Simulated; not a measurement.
# B2Ga4, LDA: a self-consistent calculation at fixed positions

Program: an electronic-structure code (development build), plane waves with its own PAW datasets. The cell is a known structure type with other elements put in, at an estimated volume, with no exact symmetry. It was generated, and needn't be a real material.

## Input

Lengths are in Å, energies in eV and positions fractional. Keys for the starting density, mixing and convergence are left out.

```yaml
crystal:
  lattice:
    - [4.1674051, 0.08158881, 0.05962561]
    - [-2.01304401, 3.53027808, -0.0837959]
    - [0.0958579, -0.10021068, 6.67255038]
  atoms:
    - { symbol: B, position: [0.932318, 0.006886, 0.259898] }
    - { symbol: B, position: [0.983661, 0.986282, 0.731018] }
    - { symbol: Ga, position: [0.319288, 0.614519, 0.429367] }
    - { symbol: Ga, position: [0.657664, 0.434208, 0.983071] }
    - { symbol: Ga, position: [0.287278, 0.636838, 0.046051] }
    - { symbol: Ga, position: [0.655491, 0.338804, 0.557344] }
kpoints:
  mp_grid: { grid: [5, 5, 3], shift: [0.0, 0.0, 0.5] }
magnetization:
  spin_polarized: false
scf:
  occupations: { method: fermi_dirac }
  lower_state_search: "off"
hamiltonian:
  pseudopotentials: { kind: paw }
  xc: lda
basis:
  ecutwfc: 420
```

## Result

- Free energy: -15119.7579 eV per cell, -2519.9596 eV per atom (its zero depends on the PAW datasets)
- Energy extrapolated to zero smearing: -15119.7070 eV per cell
- Valence electrons: 58
- k-points at the start of the run: 38
- Spin: not polarised

Electrons near each atom are the smooth valence density's integral over a sphere (radii in Å: B 1.15, Ga 1.40). The spheres may overlap, only waves up to 11 Å⁻¹ are summed, and the values aren't ionic charges.

| Atom | Electrons |
|---|---|
| B 1 | 2.16 |
| B 2 | 2.07 |
| Ga 3 | 12.12 |
| Ga 4 | 12.25 |
| Ga 5 | 12.31 |
| Ga 6 | 12.04 |

Long-wave Fourier components of the smooth valence density, as its integral over the cell times exp(-iG·r), in electrons:

| h k l | d, Å | Re | Im |
|---|---|---|---|
| 0 0 1 | 6.668 | 0.91 | -3.05 |
| 1 0 0 | 3.660 | -14.4 | -1.30 |
| 0 1 0 | 3.568 | -25.0 | 1.73 |
| 1 -1 0 | 3.535 | -7.82 | -0.50 |
| 0 0 2 | 3.334 | 27.7 | -2.27 |
| 1 0 1 | 3.223 | -8.36 | -0.57 |
| 1 0 -1 | 3.195 | 10.4 | -0.61 |
| 0 1 -1 | 3.187 | -11.3 | 2.84 |
| 1 -1 1 | 3.177 | 12.6 | -0.42 |
| 0 1 1 | 3.106 | 3.97 | 6.91 |
| 1 -1 -1 | 3.072 | -8.41 | -3.60 |
| 1 0 2 | 2.477 | -8.61 | 0.37 |
| 1 -1 2 | 2.476 | -13.6 | -0.16 |
| 0 1 -2 | 2.474 | -15.7 | 0.76 |

This state isn't known to be the ground state.
